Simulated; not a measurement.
# S2CrCu, r2SCAN +U: a self-consistent calculation at fixed positions

Program: an electronic-structure code (development build), plane waves with its own PAW datasets. The cell is a known structure type with other elements put in, then strained and with its atoms displaced. It was generated, and needn't be a real material.

## Input

Lengths are in Å, energies in eV and positions fractional. Keys for the starting density, mixing and convergence are left out.

```yaml
crystal:
  lattice:
    - [3.645829, 0.049739, 0.047854]
    - [-1.779839, 3.052718, -0.027356]
    - [-1.724212, 0.994014, 6.263446]
  atoms:
    - { symbol: S, position: [0.990967, 0.990143, 0.990265] }
    - { symbol: S, position: [0.063756, 0.821045, 0.360667] }
    - { symbol: Cr, position: [0.703571, 0.205705, 0.199078] }
    - { symbol: Cu, position: [0.262588, 0.78773, 0.746918] }
kpoints:
  mp_grid: { grid: [6, 6, 3], shift: [0.5, 0.0, 0.5] }
magnetization:
  spin_polarized: true
scf:
  occupations: { method: fermi_dirac }
hamiltonian:
  pseudopotentials: { kind: paw }
  xc: r2scan
  hubbard:
    projectors: all-electron-ortho-atomic
    sites:
      - { species: Cr, l: d, u_eff: 5.46 }
      - { species: Cu, l: d, u_eff: 5.18 }
basis:
  ecutwfc: 500
```

## Result

- Free energy: -11822.9766 eV per cell, -2955.7441 eV per atom (its zero depends on the PAW datasets)
- Energy extrapolated to zero smearing: -11822.9571 eV per cell
- Valence electrons: 45
- k-points at the start of the run: 54
- Spin: collinear
- Total spin moment of the cell: about 3.3 μB

Electrons near each atom are the smooth valence density's integral over a sphere (radii in Å: S 1.32, Cr 1.40, Cu 1.40). The spheres may overlap, only waves up to 11 Å⁻¹ are summed, and the values aren't ionic charges. The spin moments are the program's own, from other spheres that don't overlap.

| Atom | Electrons | Spin moment, μB |
|---|---|---|
| S 1 | 5.55 | -0.20 |
| S 2 | 5.61 | -0.28 |
| Cr 3 | 13.57 | 3.33 |
| Cu 4 | 18.25 | -0.03 |

Long-wave Fourier components of the smooth valence density, as the integral over the cell of the density times exp(-iG·r), in electrons:

| h k l | d, Å | Re | Im |
|---|---|---|---|
| 0 0 1 | 6.287 | 5.34 | 2.34 |
| 0 0 2 | 3.143 | -20.3 | -3.19 |
| 1 0 0 | 3.141 | 1.49 | -6.52 |
| 1 -1 -1 | 3.045 | -0.25 | 7.15 |
| 0 1 0 | 3.038 | 9.88 | 7.75 |
| 1 0 -1 | 2.989 | -22.1 | 4.17 |
| 1 -1 0 | 2.964 | -21.0 | -4.97 |
| 0 1 1 | 2.923 | -18.3 | -4.07 |
| 1 0 1 | 2.660 | 21.1 | 3.43 |
| 0 1 -1 | 2.580 | 21.7 | -4.24 |
| 1 -1 -2 | 2.561 | 20.3 | -3.30 |
| 1 -1 1 | 2.423 | 0.03 | -4.22 |
| 1 0 -2 | 2.403 | -0.49 | 4.01 |
| 0 1 2 | 2.381 | -8.85 | -7.25 |

This state isn't known to be the ground state.
